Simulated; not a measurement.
# YbAs, PBEsol: a self-consistent calculation at fixed positions

Program: an electronic-structure code (development build), plane waves with its own PAW datasets. The cell is a known structure type with other elements put in, then strained and with its atoms displaced. It was generated, and needn't be a real material.

## Input

Lengths are in Å, energies in eV and positions fractional. Keys for the starting density, mixing and convergence are left out.

```yaml
crystal:
  lattice:
    - [0.010665, 2.842559, 2.894008]
    - [2.917012, 0.035446, 2.869227]
    - [2.863793, 2.764559, 0.088665]
  atoms:
    - { symbol: Yb, position: [0.038048, 0.986194, 0.928129] }
    - { symbol: As, position: [0.486252, 0.508575, 0.399243] }
kpoints:
  mp_grid: { grid: [5, 6, 6], shift: [0.5, 0.5, 0.5] }
magnetization:
  spin_polarized: false
scf:
  occupations: { method: fermi_dirac }
  lower_state_search: "off"
hamiltonian:
  pseudopotentials: { kind: paw }
  xc: pbesol
basis:
  ecutwfc: 420
```

## Result

- Free energy: -18491.6910 eV per cell, -9245.8455 eV per atom (its zero depends on the PAW datasets)
- Energy extrapolated to zero smearing: -18491.6190 eV per cell
- Valence electrons: 39
- k-points at the start of the run: 90
- Spin: not polarised

Electrons near each atom are the smooth valence density's integral over a sphere (radii in Å: Yb 1.40, As 1.40). The spheres may overlap, only waves up to 11 Å⁻¹ are summed, and the values aren't ionic charges.

| Atom | Electrons |
|---|---|
| Yb 1 | 22.12 |
| As 2 | 14.25 |

Long-wave Fourier components of the smooth valence density, as its integral over the cell times exp(-iG·r), in electrons:

| h k l | d, Å | Re | Im |
|---|---|---|---|
| 1 1 1 | 3.325 | 8.10 | -1.57 |
| 1 0 0 | 3.310 | 6.10 | -5.05 |
| 0 1 0 | 3.268 | 6.47 | 2.07 |
| 0 0 1 | 3.189 | 6.80 | 1.17 |
| 0 1 1 | 2.884 | 22.0 | 13.6 |
| 1 1 0 | 2.835 | 25.3 | -2.07 |
| 1 0 1 | 2.784 | 22.4 | 9.62 |
| 1 2 1 | 2.045 | 17.2 | 8.75 |
| 2 1 1 | 2.028 | 17.2 | 5.65 |
| 1 -1 0 | 2.019 | 18.4 | -2.82 |
| 1 0 -1 | 1.999 | 15.2 | -11.3 |
| 1 1 2 | 1.988 | 10.5 | 14.8 |
| 0 1 -1 | 1.947 | 16.1 | -8.50 |
| 0 2 1 | 1.743 | 2.87 | 2.83 |

This state isn't known to be the ground state.
